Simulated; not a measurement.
# Li2Cl8Gd2, PBE: a self-consistent calculation at fixed positions

Program: an electronic-structure code (development build), plane waves with its own PAW datasets. The cell is strained, with displaced atoms. It was generated, and needn't be a real material.

## Input

Lengths are in Å, energies in eV and positions fractional. Keys for the starting density, mixing and convergence are left out.

```yaml
crystal:
  lattice:
    - [0.085146, 6.358372, -0.090706]
    - [6.300898, 0.085146, 0.001703]
    - [3.191287, 3.314128, -6.531986]
  atoms:
    - { symbol: Li, position: [0.364986, 0.169892, 0.759445] }
    - { symbol: Li, position: [0.636493, 0.87594, 0.258568] }
    - { symbol: Cl, position: [0.935985, 0.67571, 0.079101] }
    - { symbol: Cl, position: [0.169926, 0.037901, 0.549132] }
    - { symbol: Cl, position: [0.518846, 0.291289, 0.063936] }
    - { symbol: Cl, position: [0.771392, 0.388545, 0.577469] }
    - { symbol: Cl, position: [0.160954, 0.323729, 0.882753] }
    - { symbol: Cl, position: [0.791448, 0.927706, 0.440958] }
    - { symbol: Cl, position: [0.495641, 0.77662, 0.885254] }
    - { symbol: Cl, position: [0.248053, 0.641875, 0.420185] }
    - { symbol: Gd, position: [0.859758, 0.655897, 0.732177] }
    - { symbol: Gd, position: [0.134174, 0.382751, 0.218074] }
kpoints:
  mp_grid: { grid: [3, 3, 3], shift: [0.5, 0.0, 0.0] }
magnetization:
  spin_polarized: false
scf:
  occupations: { method: fermi_dirac }
  lower_state_search: "off"
hamiltonian:
  pseudopotentials: { kind: paw }
  xc: pbe
basis:
  ecutwfc: 420
```

## Result

- Free energy: -27716.2370 eV per cell, -2309.6864 eV per atom (its zero depends on the PAW datasets)
- Energy extrapolated to zero smearing: -27715.4337 eV per cell
- Valence electrons: 98
- k-points at the start of the run: 14
- Spin: not polarised

Electrons near each atom are the smooth valence density's integral over a sphere (radii in Å: Li 1.40, Cl 1.28, Gd 1.40). The spheres may overlap, only waves up to 11 Å⁻¹ are summed, and the values aren't ionic charges.

| Atom | Electrons |
|---|---|
| Li 1 | 3.58 |
| Li 2 | 2.76 |
| Cl 3 | 6.34 |
| Cl 4 | 6.28 |
| Cl 5 | 6.36 |
| Cl 6 | 6.29 |
| Cl 7 | 6.37 |
| Cl 8 | 6.34 |
| Cl 9 | 6.36 |
| Cl 10 | 6.27 |
| Gd 11 | 15.99 |
| Gd 12 | 15.94 |

Long-wave Fourier components of the smooth valence density, as its integral over the cell times exp(-iG·r), in electrons:

| h k l | d, Å | Re | Im |
|---|---|---|---|
| 0 0 1 | 6.486 | -0.90 | 2.65 |
| 1 0 1 | 5.772 | -22.6 | -7.02 |
| 0 1 0 | 5.669 | -19.4 | 3.99 |
| 0 1 1 | 5.664 | -22.2 | -3.29 |
| 1 0 0 | 5.643 | 18.2 | -1.34 |
| 1 1 1 | 4.535 | 0.36 | 1.49 |
| 1 -1 0 | 4.415 | 6.01 | -0.29 |
| 1 1 2 | 3.751 | 29.4 | 3.25 |
| 1 -1 1 | 3.685 | 24.5 | 6.71 |
| 1 1 0 | 3.683 | -28.8 | 4.40 |
| 1 0 2 | 3.623 | -3.96 | -8.20 |
| 1 -1 -1 | 3.615 | -21.2 | -2.95 |
| 0 1 -1 | 3.567 | 3.47 | -6.18 |
| 0 1 2 | 3.563 | 5.23 | 5.37 |

This state isn't known to be the ground state.
